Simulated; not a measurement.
# H2Y, r2SCAN: a self-consistent calculation at fixed positions

Program: an electronic-structure code (development build), plane waves with its own PAW datasets. The cell is a known structure type with other elements put in, at an estimated volume. It was generated, and needn't be a real material.

## Input

Lengths are in Å, energies in eV and positions fractional. Keys for the starting density, mixing and convergence are left out.

```yaml
crystal:
  lattice:
    - [0.0, 2.709587, 2.709587]
    - [2.709587, 0.0, 2.709587]
    - [2.709587, 2.709587, 0.0]
  atoms:
    - { symbol: H, position: [0.25, 0.25, 0.25] }
    - { symbol: H, position: [0.75, 0.75, 0.75] }
    - { symbol: "Y", position: [0.0, 0.0, 0.0] }
kpoints:
  mp_grid: { grid: [6, 6, 6], shift: [0.0, 0.0, 0.0] }
magnetization:
  spin_polarized: false
scf:
  occupations: { method: cold, width: 0.0792 }
  lower_state_search: "off"
hamiltonian:
  pseudopotentials: { kind: paw }
  xc: r2scan
basis:
  ecutwfc: 500
```

## Result

- Free energy: -3893.9054 eV per cell, -1297.9685 eV per atom (its zero depends on the PAW datasets)
- Energy extrapolated to zero smearing: -3893.9048 eV per cell
- Valence electrons: 13
- k-points at the start of the run: 16
- Spin: not polarised

Electrons near each atom are the smooth valence density's integral over a sphere (radii in Å: H 0.66, Y 1.40). The spheres may overlap, only waves up to 11 Å⁻¹ are summed, and the values aren't ionic charges.

| Atom | Electrons |
|---|---|
| H 1 | 0.67 |
| H 2 | 0.67 |
| Y 3 | 8.75 |

Long-wave Fourier components of the smooth valence density, as its integral over the cell times exp(-iG·r), in electrons:

| h k l | d, Å | Re | Im |
|---|---|---|---|
| 0 0 1 | 3.129 | 5.40 | 0.00 |
| 0 1 0 | 3.129 | 5.40 | 0.00 |
| 1 0 0 | 3.129 | 5.40 | 0.00 |
| 1 1 1 | 3.129 | 5.40 | 0.00 |
| 0 1 1 | 2.710 | 3.25 | 0.00 |
| 1 0 1 | 2.710 | 3.25 | 0.00 |
| 1 1 0 | 2.710 | 3.25 | 0.00 |
| 0 1 -1 | 1.916 | 3.53 | 0.00 |
| 1 0 -1 | 1.916 | 3.53 | 0.00 |
| 1 1 2 | 1.916 | 3.53 | 0.00 |
| 1 2 1 | 1.916 | 3.53 | 0.00 |
| 1 -1 0 | 1.916 | 3.53 | 0.00 |
| 2 1 1 | 1.916 | 3.53 | 0.00 |
| 0 1 2 | 1.634 | 1.71 | 0.00 |

This state isn't known to be the ground state.
